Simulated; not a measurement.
# Pd2Ti3Ge3, PBE with spin-orbit coupling: a self-consistent calculation at fixed positions

Program: an electronic-structure code (development build), plane waves with its own PAW datasets. The cell is a crystal's, with a point defect. It was generated, and needn't be a real material.

## Input

Lengths are in Å, energies in eV and positions fractional. Keys for the starting density, mixing and convergence are left out.

```yaml
crystal:
  lattice:
    - [6.621632, -0.045612, -0.004312]
    - [-3.350317, 5.875361, 0.029092]
    - [-0.002416, 0.017427, 3.7124]
  atoms:
    - { symbol: Pd, position: [0.262225, 0.996251, 0.505333] }
    - { symbol: Pd, position: [0.749159, 0.740967, 0.501499] }
    - { symbol: Ti, position: [0.58612, 0.004813, 0.013919] }
    - { symbol: Ti, position: [0.419112, 0.424991, 0.017478] }
    - { symbol: Ti, position: [0.985655, 0.587824, 0.999457] }
    - { symbol: Ge, position: [0.342242, 0.673773, 0.507634] }
    - { symbol: Ge, position: [0.670397, 0.336887, 0.486882] }
    - { symbol: Ge, position: [0.00106, 0.988619, 0.016246] }
kpoints:
  mp_grid: { grid: [3, 3, 5], shift: [0.0, 0.5, 0.5] }
magnetization:
  noncollinear: true
  spin_orbit: true
scf:
  occupations: { method: fermi_dirac, width: 0.0324 }
hamiltonian:
  pseudopotentials: { kind: paw_fr }
  xc: pbe
basis:
  ecutwfc: 420
```

## Result

- Free energy: -34338.1135 eV per cell, -4292.2642 eV per atom (its zero depends on the PAW datasets)
- Energy extrapolated to zero smearing: -34338.1055 eV per cell
- Valence electrons: 114
- k-points at the start of the run: 23
- Spin: spinor wavefunctions, with every site's spin moment under 0.01 μB

Electrons near each atom are the smooth valence density's integral over a sphere (radii in Å: Pd 1.40, Ti 1.40, Ge 1.40). The spheres may overlap, only waves up to 11 Å⁻¹ are summed, and the values aren't ionic charges.

| Atom | Electrons |
|---|---|
| Pd 1 | 17.52 |
| Pd 2 | 17.55 |
| Ti 3 | 10.70 |
| Ti 4 | 10.70 |
| Ti 5 | 10.72 |
| Ge 6 | 13.27 |
| Ge 7 | 13.29 |
| Ge 8 | 13.23 |

Long-wave Fourier components of the smooth valence density, as its integral over the cell times exp(-iG·r), in electrons:

| h k l | d, Å | Re | Im |
|---|---|---|---|
| 0 1 0 | 5.852 | 7.59 | 17.9 |
| 1 -1 0 | 5.797 | 7.44 | -18.2 |
| 1 0 0 | 5.729 | -9.11 | 1.68 |
| 0 0 1 | 3.712 | -12.5 | -2.54 |
| 1 -2 0 | 3.381 | 16.6 | -11.8 |
| 1 1 0 | 3.341 | 8.26 | -0.04 |
| 2 -1 0 | 3.311 | 10.3 | -3.08 |
| 0 1 1 | 3.148 | 1.09 | -11.9 |
| 1 -1 -1 | 3.134 | 4.24 | 12.1 |
| 0 1 -1 | 3.122 | 4.26 | -11.1 |
| 1 0 1 | 3.120 | 16.8 | 0.85 |
| 1 -1 1 | 3.118 | 3.35 | 9.99 |
| 1 0 -1 | 3.111 | 14.1 | 0.01 |
| 0 2 0 | 2.926 | 13.9 | 0.21 |

This state isn't known to be the ground state.
